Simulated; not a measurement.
# Te4Cd4In4Li2Ru2, r2SCAN: a self-consistent calculation at fixed positions

Program: an electronic-structure code (development build), plane waves with its own PAW datasets. The cell is a stack of two films. It was generated, and needn't be a real material.

## Input

Lengths are in Å, energies in eV and positions fractional. Keys for the starting density, mixing and convergence are left out.

```yaml
crystal:
  lattice:
    - [4.418189, 0.003038, -0.01664]
    - [2.211726, 3.984033, 0.035223]
    - [-0.082607, 0.249608, 22.536068]
  atoms:
    - { symbol: Te, position: [0.050888, 0.465014, 0.095863] }
    - { symbol: Te, position: [0.395745, 0.793777, 0.258627] }
    - { symbol: Te, position: [0.756346, 0.104424, 0.414864] }
    - { symbol: Te, position: [0.083447, 0.454291, 0.576512] }
    - { symbol: Cd, position: [0.747954, 0.114566, 0.061094] }
    - { symbol: Cd, position: [0.050843, 0.453628, 0.217197] }
    - { symbol: Cd, position: [0.391316, 0.795549, 0.377013] }
    - { symbol: Cd, position: [0.725727, 0.11699, 0.534988] }
    - { symbol: In, position: [0.29394, 0.774723, 0.709764] }
    - { symbol: In, position: [0.618808, 0.11401, 0.880907] }
    - { symbol: In, position: [0.960657, 0.444951, 0.79452] }
    - { symbol: In, position: [0.287508, 0.78097, 0.967866] }
    - { symbol: Li, position: [0.977098, 0.424478, 0.667178] }
    - { symbol: Li, position: [0.294844, 0.78945, 0.839223] }
    - { symbol: Ru, position: [0.622139, 0.098003, 0.754035] }
    - { symbol: Ru, position: [0.943828, 0.435845, 0.924695] }
kpoints:
  mp_grid: { grid: [5, 5, 1], shift: [0.0, 0.5, 0.0] }
magnetization:
  spin_polarized: false
scf:
  occupations: { method: fermi_dirac, width: 0.0282 }
  lower_state_search: "off"
hamiltonian:
  pseudopotentials: { kind: paw }
  xc: r2scan
basis:
  ecutwfc: 500
```

## Result

- Free energy: -95693.3877 eV per cell, -5980.8367 eV per atom (its zero depends on the PAW datasets)
- Energy extrapolated to zero smearing: -95693.3821 eV per cell
- Valence electrons: 234
- k-points at the start of the run: 13
- Spin: not polarised

Electrons near each atom are the smooth valence density's integral over a sphere (radii in Å: Te 1.40, Cd 1.40, In 1.40, Li 1.40, Ru 1.40). The spheres may overlap, only waves up to 11 Å⁻¹ are summed, and the values aren't ionic charges.

| Atom | Electrons |
|---|---|
| Te 1 | 14.27 |
| Te 2 | 14.27 |
| Te 3 | 14.28 |
| Te 4 | 14.34 |
| Cd 5 | 18.78 |
| Cd 6 | 18.81 |
| Cd 7 | 18.86 |
| Cd 8 | 18.80 |
| In 9 | 11.53 |
| In 10 | 11.58 |
| In 11 | 11.60 |
| In 12 | 11.51 |
| Li 13 | 3.28 |
| Li 14 | 2.88 |
| Ru 15 | 15.12 |
| Ru 16 | 15.10 |

Long-wave Fourier components of the smooth valence density, as its integral over the cell times exp(-iG·r), in electrons:

| h k l | d, Å | Re | Im |
|---|---|---|---|
| 0 0 1 | 22.532 | 10.4 | 2.40 |
| 0 0 2 | 11.266 | 2.44 | 9.41 |
| 0 0 3 | 7.511 | -4.89 | -4.23 |
| 0 0 4 | 5.633 | 11.3 | -9.63 |
| 0 0 5 | 4.506 | 7.54 | 15.8 |
| 0 1 0 | 3.982 | 1.57 | -13.6 |
| 0 1 1 | 3.936 | -1.55 | -1.32 |
| 0 1 -1 | 3.906 | -34.8 | -10.9 |
| 1 1 0 | 3.866 | -4.52 | 10.4 |
| 1 0 0 | 3.861 | 13.9 | 12.6 |
| 1 0 -1 | 3.816 | 32.3 | -0.38 |
| 1 1 1 | 3.813 | -32.1 | -6.09 |
| 1 1 -1 | 3.808 | 2.37 | -2.25 |
| 1 0 1 | 3.795 | 3.92 | -0.78 |

This state isn't known to be the ground state.
